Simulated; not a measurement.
# HgNa4P2, r2SCAN: a self-consistent calculation at fixed positions

Program: an electronic-structure code (development build), plane waves with its own PAW datasets. The cell is a crystal's, with a point defect. It was generated, and needn't be a real material.

## Input

Lengths are in Å, energies in eV and positions fractional. Keys for the starting density, mixing and convergence are left out.

```yaml
crystal:
  lattice:
    - [4.992695, -0.008815, 0.001778]
    - [-2.503982, 4.394792, -0.005423]
    - [0.008102, -2.935787, 8.741215]
  atoms:
    - { symbol: Hg, position: [0.174916, 0.396614, 0.637282] }
    - { symbol: Na, position: [0.872191, 0.65483, 0.398595] }
    - { symbol: Na, position: [0.969328, 0.095097, 0.015904] }
    - { symbol: P, position: [0.192728, 0.217619, 0.257126] }
    - { symbol: P, position: [0.924267, 0.813328, 0.701043] }
    - { symbol: Na, position: [0.438392, 0.773205, 0.218588] }
    - { symbol: Na, position: [0.594926, 0.149693, 0.789335] }
kpoints:
  mp_grid: { grid: [4, 4, 2], shift: [0.5, 0.5, 0.0] }
magnetization:
  spin_polarized: false
scf:
  occupations: { method: fermi_dirac }
  lower_state_search: "off"
hamiltonian:
  pseudopotentials: { kind: paw }
  xc: r2scan
basis:
  ecutwfc: 500
```

## Result

- Free energy: -21300.9733 eV per cell, -3042.9962 eV per atom (its zero depends on the PAW datasets)
- Energy extrapolated to zero smearing: -21300.9417 eV per cell
- Valence electrons: 66
- k-points at the start of the run: 16
- Spin: not polarised

Electrons near each atom are the smooth valence density's integral over a sphere (radii in Å: Hg 1.40, Na 1.40, P 1.39). The spheres may overlap, only waves up to 11 Å⁻¹ are summed, and the values aren't ionic charges.

| Atom | Electrons |
|---|---|
| Hg 1 | 18.46 |
| Na 2 | 8.28 |
| Na 3 | 8.52 |
| P 4 | 4.33 |
| P 5 | 4.26 |
| Na 6 | 8.33 |
| Na 7 | 8.25 |

Long-wave Fourier components of the smooth valence density, as its integral over the cell times exp(-iG·r), in electrons:

| h k l | d, Å | Re | Im |
|---|---|---|---|
| 0 0 1 | 8.738 | -8.51 | 7.88 |
| 0 0 2 | 4.369 | -12.6 | -10.8 |
| 0 1 -1 | 4.332 | 1.16 | 0.07 |
| 1 -1 0 | 4.287 | 4.52 | 15.7 |
| 1 0 0 | 4.275 | 10.6 | -7.40 |
| 0 1 0 | 4.160 | -3.01 | -6.22 |
| 1 -1 1 | 4.128 | -5.31 | -0.83 |
| 1 0 -1 | 4.115 | -7.81 | 2.34 |
| 0 1 -2 | 3.651 | 8.42 | -9.03 |
| 1 -1 -1 | 3.620 | 3.27 | 5.58 |
| 1 0 1 | 3.614 | -1.76 | 8.96 |
| 0 1 1 | 3.363 | 34.1 | -6.76 |
| 1 -1 2 | 3.349 | 33.5 | -6.46 |
| 1 0 -2 | 3.341 | 34.2 | 9.02 |

This state isn't known to be the ground state.
